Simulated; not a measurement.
# F2S2Ce2, a composed functional: a self-consistent calculation at fixed positions

Program: an electronic-structure code (development build), plane waves with its own PAW datasets. The cell is disordered. It was generated, and needn't be a real material.

## Input

Lengths are in Å, energies in eV and positions fractional. Keys for the starting density, mixing and convergence are left out.

```yaml
crystal:
  lattice:
    - [4.705057, 0.750189, 0.079864]
    - [-0.657737, 4.95234, -1.002731]
    - [0.278982, -0.054955, 4.968794]
  atoms:
    - { symbol: F, position: [0.989912, 0.833362, 0.744207] }
    - { symbol: F, position: [0.070808, 0.111584, 0.607283] }
    - { symbol: S, position: [0.131208, 0.374032, 0.256118] }
    - { symbol: S, position: [0.90145, 0.602875, 0.017669] }
    - { symbol: Ce, position: [0.62117, 0.387713, 0.530529] }
    - { symbol: Ce, position: [0.463311, 0.961307, 0.950937] }
kpoints:
  mp_grid: { grid: [4, 4, 4], shift: [0.0, 0.0, 0.0] }
magnetization:
  spin_polarized: false
scf:
  occupations: { method: tetrahedron }
  lower_state_search: "off"
hamiltonian:
  pseudopotentials: { kind: paw }
  xc: { exchange: { b88: 0.36, pbe: 0.64 }, correlation: pbesol }
basis:
  ecutwfc: 420
```

## Result

- Free energy: -16624.2629 eV per cell, -2770.7105 eV per atom (its zero depends on the PAW datasets)
- Valence electrons: 50
- k-points at the start of the run: 36
- Spin: not polarised

Electrons near each atom are the smooth valence density's integral over a sphere (radii in Å: F 0.96, S 1.32, Ce 1.40). The spheres may overlap, only waves up to 11 Å⁻¹ are summed, and the values aren't ionic charges.

| Atom | Electrons |
|---|---|
| F 1 | 6.73 |
| F 2 | 6.68 |
| S 3 | 5.54 |
| S 4 | 5.49 |
| Ce 5 | 9.44 |
| Ce 6 | 9.39 |

Long-wave Fourier components of the smooth valence density, as the integral over the cell of the density times exp(-iG·r), in electrons:

| h k l | d, Å | Re | Im |
|---|---|---|---|
| 0 1 0 | 4.973 | 3.08 | -2.45 |
| 0 0 1 | 4.847 | -1.34 | 9.35 |
| 1 0 0 | 4.750 | 5.28 | 0.62 |
| 0 1 -1 | 3.921 | 9.29 | 1.09 |
| 1 0 1 | 3.531 | -4.54 | 2.94 |
| 1 1 0 | 3.503 | -0.99 | -2.96 |
| 1 -1 0 | 3.371 | 3.28 | -8.57 |
| 1 0 -1 | 3.269 | -1.89 | -5.21 |
| 0 1 1 | 3.147 | -1.54 | 17.0 |
| 1 -1 1 | 3.073 | -3.13 | 6.00 |
| 1 1 -1 | 2.978 | -11.8 | -4.32 |
| 1 1 1 | 2.718 | -11.7 | 7.73 |
| 1 -1 -1 | 2.538 | -13.2 | -3.97 |
| 0 2 0 | 2.487 | 2.02 | 4.12 |

This state isn't known to be the ground state. Spin polarisation was switched off, and a magnetic state may lie much lower.
